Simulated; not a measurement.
# La2Al8Co2, LDA: a self-consistent calculation at fixed positions

Program: an electronic-structure code (development build), plane waves with its own PAW datasets. The cell is strained, with displaced atoms. It was generated, and needn't be a real material.

## Input

Lengths are in Å, energies in eV and positions fractional. Keys for the starting density, mixing and convergence are left out.

```yaml
crystal:
  lattice:
    - [7.903141, 0.169632, -0.087804]
    - [0.089915, 4.176142, -0.021699]
    - [-0.080074, -0.037333, 7.290781]
  atoms:
    - { symbol: La, position: [0.226865, 0.015205, 0.443321] }
    - { symbol: La, position: [0.730823, 0.985334, 0.655032] }
    - { symbol: Al, position: [0.9958, 0.97341, 0.001838] }
    - { symbol: Al, position: [0.484031, 0.98611, 0.986289] }
    - { symbol: Al, position: [0.227113, 0.479643, 0.999419] }
    - { symbol: Al, position: [0.688148, 0.545228, 0.985037] }
    - { symbol: Co, position: [0.202968, 0.052793, 0.825073] }
    - { symbol: Co, position: [0.718064, 0.100935, 0.174304] }
    - { symbol: Al, position: [0.064046, 0.512943, 0.700607] }
    - { symbol: Al, position: [0.446651, 0.508517, 0.733608] }
    - { symbol: Al, position: [0.509063, 0.472626, 0.300839] }
    - { symbol: Al, position: [0.930033, 0.474535, 0.2651] }
kpoints:
  mp_grid: { grid: [3, 4, 3], shift: [0.0, 0.5, 0.0] }
magnetization:
  spin_polarized: false
scf:
  occupations: { method: fermi_dirac, width: 0.0982 }
  lower_state_search: "off"
hamiltonian:
  pseudopotentials: { kind: paw }
  xc: lda
basis:
  ecutwfc: 420
```

## Result

- Free energy: -26383.2978 eV per cell, -2198.6081 eV per atom (its zero depends on the PAW datasets)
- Energy extrapolated to zero smearing: -26383.2120 eV per cell
- Valence electrons: 80
- k-points at the start of the run: 18
- Spin: not polarised

Electrons near each atom are the smooth valence density's integral over a sphere (radii in Å: La 1.40, Al 1.40, Co 1.39). The spheres may overlap, only waves up to 11 Å⁻¹ are summed, and the values aren't ionic charges.

| Atom | Electrons |
|---|---|
| La 1 | 8.26 |
| La 2 | 8.24 |
| Al 3 | 2.33 |
| Al 4 | 2.35 |
| Al 5 | 2.38 |
| Al 6 | 2.37 |
| Co 7 | 17.18 |
| Co 8 | 16.86 |
| Al 9 | 2.21 |
| Al 10 | 2.14 |
| Al 11 | 1.98 |
| Al 12 | 1.98 |

Long-wave Fourier components of the smooth valence density, as the integral over the cell of the density times exp(-iG·r), in electrons:

| h k l | d, Å | Re | Im |
|---|---|---|---|
| 1 0 0 | 7.896 | 0.89 | -0.48 |
| 0 0 1 | 7.289 | 8.52 | 4.80 |
| 1 0 -1 | 5.415 | -19.9 | -2.28 |
| 1 0 1 | 5.299 | 19.4 | 8.37 |
| 0 1 0 | 4.173 | 32.6 | -13.1 |
| 2 0 0 | 3.948 | -32.3 | -17.0 |
| 1 1 0 | 3.757 | 4.58 | -1.17 |
| 0 0 2 | 3.645 | -13.8 | -1.10 |
| 0 1 -1 | 3.637 | 8.33 | -9.43 |
| 1 -1 0 | 3.626 | -0.47 | -1.51 |
| 0 1 1 | 3.607 | -0.35 | -0.98 |
| 2 0 -1 | 3.504 | -7.24 | -3.09 |
| 2 0 1 | 3.440 | -0.78 | -5.81 |
| 1 1 -1 | 3.365 | -14.0 | 7.67 |

This state isn't known to be the ground state. Spin polarisation was switched off, and a magnetic state may lie much lower.
